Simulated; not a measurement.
# Si4Hf4Pt4, PBE: a self-consistent calculation at fixed positions

Program: an electronic-structure code (development build), plane waves with its own PAW datasets. The cell matches entry 1522277 of the Crystallography Open Database, at 0.992 times its volume per atom.

## Input

Lengths are in Å, energies in eV and positions fractional. Keys for the starting density, mixing and convergence are left out.

```yaml
crystal:
  lattice:
    - [6.531651, 0.0, 0.0]
    - [0.0, 3.872714, 0.0]
    - [0.0, 0.0, 7.486116]
  atoms:
    - { symbol: Si, position: [0.7573, 0.25, 0.6223] }
    - { symbol: Si, position: [0.7427, 0.75, 0.1223] }
    - { symbol: Si, position: [0.2573, 0.25, 0.8777] }
    - { symbol: Si, position: [0.2427, 0.75, 0.3777] }
    - { symbol: Hf, position: [0.0257, 0.25, 0.1779] }
    - { symbol: Hf, position: [0.4743, 0.75, 0.6779] }
    - { symbol: Hf, position: [0.5257, 0.25, 0.3221] }
    - { symbol: Hf, position: [0.9743, 0.75, 0.8221] }
    - { symbol: Pt, position: [0.1448, 0.25, 0.5631] }
    - { symbol: Pt, position: [0.3552, 0.75, 0.0631] }
    - { symbol: Pt, position: [0.6448, 0.25, 0.9369] }
    - { symbol: Pt, position: [0.8552, 0.75, 0.4369] }
kpoints:
  mp_grid: { grid: [3, 5, 3], shift: [0.0, 0.0, 0.0] }
magnetization:
  spin_polarized: false
scf:
  occupations: { method: fermi_dirac }
  lower_state_search: "off"
hamiltonian:
  pseudopotentials: { kind: paw }
  xc: pbe
basis:
  ecutwfc: 420
```

## Result

- Free energy: -115533.7523 eV per cell, -9627.8127 eV per atom (its zero depends on the PAW datasets)
- Energy extrapolated to zero smearing: -115533.7136 eV per cell
- Valence electrons: 192
- k-points at the start of the run: 12
- Spin: not polarised

Electrons near each atom are the smooth valence density's integral over a sphere (radii in Å: Si 1.40, Hf 1.40, Pt 1.40). The spheres may overlap, only waves up to 11 Å⁻¹ are summed, and the values aren't ionic charges.

| Atom | Electrons |
|---|---|
| Si 1 | 3.98 |
| Si 2 | 3.98 |
| Si 3 | 3.98 |
| Si 4 | 3.98 |
| Hf 5 | 24.07 |
| Hf 6 | 24.07 |
| Hf 7 | 24.07 |
| Hf 8 | 24.07 |
| Pt 9 | 17.30 |
| Pt 10 | 17.30 |
| Pt 11 | 17.30 |
| Pt 12 | 17.30 |

Long-wave Fourier components of the smooth valence density, as its integral over the cell times exp(-iG·r), in electrons:

| h k l | d, Å | Re | Im |
|---|---|---|---|
| 1 0 1 | 4.922 | 4.35 | 0.00 |
| 1 0 -1 | 4.922 | 4.35 | 0.00 |
| 0 0 2 | 3.743 | -12.2 | 0.00 |
| 0 1 1 | 3.440 | -44.8 | 0.00 |
| 0 1 -1 | 3.440 | 44.8 | 0.00 |
| 2 0 0 | 3.266 | 52.6 | 0.00 |
| 1 0 2 | 3.248 | -30.0 | 0.00 |
| 1 0 -2 | 3.248 | 30.0 | 0.00 |
| 1 1 1 | 3.043 | 23.8 | 0.00 |
| 1 1 -1 | 3.043 | 23.8 | 0.00 |
| 1 -1 1 | 3.043 | -23.8 | 0.00 |
| 1 -1 -1 | 3.043 | -23.8 | 0.00 |
| 2 0 1 | 2.993 | -3.78 | 0.00 |
| 2 0 -1 | 2.993 | 3.78 | 0.00 |

This state isn't known to be the ground state.
